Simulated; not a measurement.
# K4Ag2Sb2, PBE: a self-consistent calculation at fixed positions

Program: an electronic-structure code (development build), plane waves with its own PAW datasets. The cell is strained, with displaced atoms. It was generated, and needn't be a real material.

## Input

Lengths are in Å, energies in eV and positions fractional. Keys for the starting density, mixing and convergence are left out.

```yaml
crystal:
  lattice:
    - [5.335269, 4.241151, 0.028528]
    - [5.344554, -4.252845, 0.008859]
    - [-0.02249, -0.0149, -6.355689]
  atoms:
    - { symbol: K, position: [0.701113, 0.989418, 0.759444] }
    - { symbol: K, position: [0.31399, 0.9861, 0.284693] }
    - { symbol: K, position: [0.968864, 0.712211, 0.20353] }
    - { symbol: K, position: [0.053865, 0.266611, 0.777262] }
    - { symbol: Ag, position: [0.479616, 0.536518, 0.938569] }
    - { symbol: Ag, position: [0.447271, 0.554712, 0.503507] }
    - { symbol: Sb, position: [0.199255, 0.745132, 0.666445] }
    - { symbol: Sb, position: [0.777001, 0.18902, 0.227458] }
kpoints:
  mp_grid: { grid: [3, 3, 3], shift: [0.5, 0.0, 0.5] }
magnetization:
  spin_polarized: false
scf:
  occupations: { method: fermi_dirac }
  lower_state_search: "off"
hamiltonian:
  pseudopotentials: { kind: paw }
  xc: pbe
basis:
  ecutwfc: 420
```

## Result

- Free energy: -34301.3121 eV per cell, -4287.6640 eV per atom (its zero depends on the PAW datasets)
- Energy extrapolated to zero smearing: -34301.3112 eV per cell
- Valence electrons: 104
- k-points at the start of the run: 14
- Spin: not polarised

Electrons near each atom are the smooth valence density's integral over a sphere (radii in Å: K 1.40, Ag 1.40, Sb 1.40). The spheres may overlap, only waves up to 11 Å⁻¹ are summed, and the values aren't ionic charges.

| Atom | Electrons |
|---|---|
| K 1 | 7.84 |
| K 2 | 7.87 |
| K 3 | 7.85 |
| K 4 | 7.83 |
| Ag 5 | 17.96 |
| Ag 6 | 18.35 |
| Sb 7 | 13.55 |
| Sb 8 | 13.05 |

Long-wave Fourier components of the smooth valence density, as the integral over the cell of the density times exp(-iG·r), in electrons:

| h k l | d, Å | Re | Im |
|---|---|---|---|
| 0 1 0 | 6.655 | -15.9 | 11.7 |
| 1 0 0 | 6.641 | -17.7 | -8.09 |
| 0 0 1 | 6.356 | -3.73 | 5.48 |
| 1 1 0 | 5.340 | 46.3 | 4.97 |
| 1 0 -1 | 4.610 | -11.0 | 16.8 |
| 0 1 -1 | 4.598 | 9.49 | 1.01 |
| 0 1 1 | 4.595 | -9.89 | -18.7 |
| 1 0 1 | 4.573 | 15.4 | 7.72 |
| 1 -1 0 | 4.247 | 2.26 | 18.1 |
| 1 1 -1 | 4.103 | -4.76 | -4.25 |
| 1 1 1 | 4.074 | -6.69 | 3.34 |
| 1 -1 -1 | 3.539 | 21.4 | -9.44 |
| 1 -1 1 | 3.523 | -10.1 | 6.82 |
| 0 2 0 | 3.327 | 6.69 | -21.6 |

This state isn't known to be the ground state.
